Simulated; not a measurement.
# ErCo2Si2, PBE: a self-consistent calculation at fixed positions

Program: an electronic-structure code (development build), plane waves with its own PAW datasets. The cell matches entry 2207083 of the Crystallography Open Database, at 1.008 times its volume per atom.

## Input

Lengths are in Å, energies in eV and positions fractional. Keys for the starting density, mixing and convergence are left out.

```yaml
crystal:
  lattice:
    - [-1.94239012, 1.94239012, 4.86550175]
    - [1.94239012, -1.94239012, 4.86550175]
    - [1.94239012, 1.94239012, -4.86550175]
  atoms:
    - { symbol: Er, position: [0.0, 0.0, 0.0], spin: 3.0 }
    - { symbol: Co, position: [0.75, 0.25, 0.5], spin: 3.0 }
    - { symbol: Co, position: [0.25, 0.75, 0.5], spin: 3.0 }
    - { symbol: Si, position: [0.3745, 0.3745, 0.0] }
    - { symbol: Si, position: [0.6255, 0.6255, 0.0] }
kpoints:
  mp_grid: { grid: [5, 5, 7], shift: [0.5, 0.5, 0.5] }
magnetization:
  spin_polarized: true
scf:
  occupations: { method: gaussian, width: 0.0199 }
hamiltonian:
  pseudopotentials: { kind: paw }
  xc: pbe
basis:
  ecutwfc: 420
```

## Result

- Free energy: -23614.9788 eV per cell, -4722.9958 eV per atom (its zero depends on the PAW datasets)
- Energy extrapolated to zero smearing: -23614.9782 eV per cell
- Valence electrons: 64
- k-points at the start of the run: 88 (the crystal's symmetry wasn't imposed)
- Spin: collinear
- Total spin moment of the cell: about 2.6 μB

Electrons near each atom are the smooth valence density's integral over a sphere (radii in Å: Er 1.40, Co 1.39, Si 1.40). The spheres may overlap, only waves up to 11 Å⁻¹ are summed, and the values aren't ionic charges. The spin moments are the program's own, from other spheres that don't overlap.

| Atom | Electrons | Spin moment, μB |
|---|---|---|
| Er 1 | 20.01 | 2.65 |
| Co 2 | 17.12 | -0.01 |
| Co 3 | 17.12 | -0.01 |
| Si 4 | 3.85 | 0.00 |
| Si 5 | 3.85 | 0.00 |

Long-wave Fourier components of the smooth valence density, as its integral over the cell times exp(-iG·r), in electrons:

| h k l | d, Å | Re | Im |
|---|---|---|---|
| 1 1 -1 | 4.865 | -11.9 | 0.00 |
| 0 1 0 | 3.608 | 13.8 | 0.00 |
| 0 1 -1 | 3.608 | 13.8 | 0.00 |
| 1 0 -1 | 3.608 | 13.8 | 0.00 |
| 1 0 0 | 3.608 | 13.8 | 0.00 |
| 1 -1 0 | 2.747 | -8.87 | 0.00 |
| 0 0 1 | 2.747 | -8.86 | 0.00 |
| 1 2 -1 | 2.490 | 13.4 | 0.00 |
| 1 2 -2 | 2.490 | 13.4 | 0.00 |
| 2 1 -2 | 2.490 | 13.4 | 0.00 |
| 2 1 -1 | 2.490 | 13.4 | 0.00 |
| 2 2 -2 | 2.433 | 33.5 | 0.00 |
| 0 2 -1 | 2.392 | 34.1 | 0.00 |
| 1 1 0 | 2.392 | 34.1 | 0.00 |

This state isn't known to be the ground state. An open f shell has many self-consistent states, and a run often ends in a higher one.
